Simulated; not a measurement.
# Co3LaBi2, r2SCAN with spin-orbit coupling: a self-consistent calculation at fixed positions

Program: an electronic-structure code (development build), plane waves with its own PAW datasets. The cell is a known structure type with other elements put in, then strained and with its atoms displaced. It was generated, and needn't be a real material.

## Input

Lengths are in Å, energies in eV and positions fractional. Keys for the starting density, mixing and convergence are left out.

```yaml
crystal:
  lattice:
    - [6.349271, 0.033818, -0.095895]
    - [-3.145348, 5.320424, 0.092351]
    - [-0.058095, 0.031062, 3.846312]
  atoms:
    - { symbol: Co, position: [0.505066, 0.017733, 0.511741], spin: 3, spin_axis: [-0.06549, 0.74603, -0.66269] }
    - { symbol: Co, position: [0.502585, 0.508241, 0.50402], spin: 3, spin_axis: [-0.06549, 0.74603, -0.66269] }
    - { symbol: Co, position: [0.007952, 0.477421, 0.481229], spin: 3, spin_axis: [-0.06549, 0.74603, -0.66269] }
    - { symbol: La, position: [0.00642, 0.006739, 0.997972] }
    - { symbol: Bi, position: [0.345208, 0.675663, 0.991785] }
    - { symbol: Bi, position: [0.648609, 0.326078, 0.024395] }
kpoints:
  mp_grid: { grid: [4, 4, 5], shift: [0.0, 0.0, 0.0] }
magnetization:
  noncollinear: true
  spin_orbit: true
scf:
  occupations: { method: fermi_dirac }
hamiltonian:
  pseudopotentials: { kind: paw_fr }
  xc: r2scan
basis:
  ecutwfc: 500
```

## Result

- Free energy: -46394.0240 eV per cell, -7732.3373 eV per atom (its zero depends on the PAW datasets)
- Energy extrapolated to zero smearing: -46393.9731 eV per cell
- Valence electrons: 92
- k-points at the start of the run: 80
- Spin: spinor wavefunctions
- Total spin moment of the cell: about (-0.3, 3.0, -2.7) μB

Electrons near each atom are the smooth valence density's integral over a sphere (radii in Å: Co 1.39, La 1.40, Bi 1.40). The spheres may overlap, only waves up to 11 Å⁻¹ are summed, and the values aren't ionic charges. The spin moments are the program's own, under a smooth weight round each atom that overlaps its neighbours', so an atom can show some of a neighbour's spin and they needn't add up to the total.

| Atom | Electrons | Spin moment (x, y, z), μB |
|---|---|---|
| Co 1 | 16.62 | -0.09, 1.03, -0.92 |
| Co 2 | 16.54 | -0.10, 1.08, -0.95 |
| Co 3 | 16.34 | -0.11, 1.21, -1.08 |
| La 4 | 8.09 | 0.01, -0.06, 0.06 |
| Bi 5 | 13.18 | 0.00, -0.01, 0.01 |
| Bi 6 | 13.20 | 0.00, -0.01, 0.01 |

Long-wave Fourier components of the smooth valence density, as its integral over the cell times exp(-iG·r), in electrons:

| h k l | d, Å | Re | Im |
|---|---|---|---|
| 1 0 0 | 5.482 | -21.7 | -0.61 |
| 1 -1 0 | 5.429 | -18.5 | 2.01 |
| 0 1 0 | 5.337 | -18.5 | -3.36 |
| 0 0 1 | 3.845 | -16.7 | -1.20 |
| 1 -1 -1 | 3.190 | 10.3 | -3.30 |
| 1 0 -1 | 3.174 | 6.41 | 1.83 |
| 2 -1 0 | 3.173 | 8.24 | 4.06 |
| 0 1 1 | 3.144 | 7.76 | 5.13 |
| 1 0 1 | 3.122 | 8.90 | -2.64 |
| 1 1 0 | 3.118 | 7.68 | -0.34 |
| 0 1 -1 | 3.095 | 10.9 | -0.04 |
| 1 -2 0 | 3.089 | 7.05 | -7.06 |
| 1 -1 1 | 3.088 | 7.81 | -0.71 |
| 2 0 0 | 2.741 | 34.3 | -2.81 |

This state isn't known to be the ground state.
